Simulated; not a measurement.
# H4Cl4O6Mo2, a composed functional: a self-consistent calculation at fixed positions

Program: an electronic-structure code (development build), plane waves with its own PAW datasets. The cell is disordered. It was generated, and needn't be a real material.

## Input

Lengths are in Å, energies in eV and positions fractional. Keys for the starting density, mixing and convergence are left out.

```yaml
crystal:
  lattice:
    - [6.176353, -1.306663, 0.830057]
    - [-0.628889, 7.522904, -0.223121]
    - [-0.003144, -0.349581, 5.878504]
  atoms:
    - { symbol: H, position: [0.228082, 0.497834, 0.751337] }
    - { symbol: H, position: [0.628949, 0.303134, 0.717472] }
    - { symbol: H, position: [0.158015, 0.697262, 0.840036] }
    - { symbol: H, position: [0.028839, 0.031454, 0.67146] }
    - { symbol: Cl, position: [0.830231, 0.723392, 0.04185] }
    - { symbol: Cl, position: [0.786571, 0.116985, 0.281386] }
    - { symbol: Cl, position: [0.362565, 0.909386, 0.559569] }
    - { symbol: Cl, position: [0.383741, 0.730684, 0.11484] }
    - { symbol: O, position: [0.007822, 0.263624, 0.84684] }
    - { symbol: O, position: [0.697479, 0.815108, 0.633445] }
    - { symbol: O, position: [0.052905, 0.937307, 0.346322] }
    - { symbol: O, position: [0.20631, 0.958066, 0.975608] }
    - { symbol: O, position: [0.541335, 0.534684, 0.791013] }
    - { symbol: O, position: [0.563451, 0.123835, 0.958371] }
    - { symbol: Mo, position: [0.381437, 0.307041, 0.375483] }
    - { symbol: Mo, position: [0.952082, 0.54709, 0.472495] }
kpoints:
  mp_grid: { grid: [3, 3, 3], shift: [0.5, 0.5, 0.0] }
magnetization:
  spin_polarized: false
scf:
  occupations: { method: fermi_dirac }
  lower_state_search: "off"
hamiltonian:
  pseudopotentials: { kind: paw }
  xc: { exchange: r2scan, correlation: pbesol }
basis:
  ecutwfc: 500
```

## Result

- Free energy: -17732.2118 eV per cell, -1108.2632 eV per atom (its zero depends on the PAW datasets)
- Energy extrapolated to zero smearing: -17731.9326 eV per cell
- Valence electrons: 96
- k-points at the start of the run: 14
- Spin: not polarised

Electrons near each atom are the smooth valence density's integral over a sphere (radii in Å: H 0.66, Cl 1.28, O 0.95, Mo 1.40). The spheres may overlap, only waves up to 11 Å⁻¹ are summed, and the values aren't ionic charges.

| Atom | Electrons |
|---|---|
| H 1 | 0.40 |
| H 2 | 0.38 |
| H 3 | 0.38 |
| H 4 | 0.32 |
| Cl 5 | 5.95 |
| Cl 6 | 5.94 |
| Cl 7 | 5.93 |
| Cl 8 | 5.98 |
| O 9 | 5.20 |
| O 10 | 5.16 |
| O 11 | 5.22 |
| O 12 | 5.16 |
| O 13 | 5.22 |
| O 14 | 5.17 |
| Mo 15 | 11.72 |
| Mo 16 | 11.72 |

Long-wave Fourier components of the smooth valence density, as its integral over the cell times exp(-iG·r), in electrons:

| h k l | d, Å | Re | Im |
|---|---|---|---|
| 0 1 0 | 7.221 | 2.58 | 3.78 |
| 1 0 0 | 6.050 | -0.64 | -1.43 |
| 0 0 1 | 5.822 | -7.29 | -3.94 |
| 1 -1 0 | 5.450 | 1.69 | -8.91 |
| 0 1 -1 | 4.648 | 12.3 | 5.94 |
| 1 0 1 | 4.476 | -9.27 | -2.52 |
| 0 1 1 | 4.425 | 5.09 | -2.14 |
| 1 -1 1 | 4.309 | -6.08 | 4.44 |
| 1 1 0 | 4.105 | -4.88 | 0.26 |
| 1 0 -1 | 3.961 | -0.61 | 3.68 |
| 1 -1 -1 | 3.715 | 4.70 | 4.49 |
| 0 2 0 | 3.611 | -1.23 | 1.12 |
| 1 -2 0 | 3.572 | -5.76 | 0.58 |
| 1 1 1 | 3.444 | 22.7 | -9.64 |

This state isn't known to be the ground state.
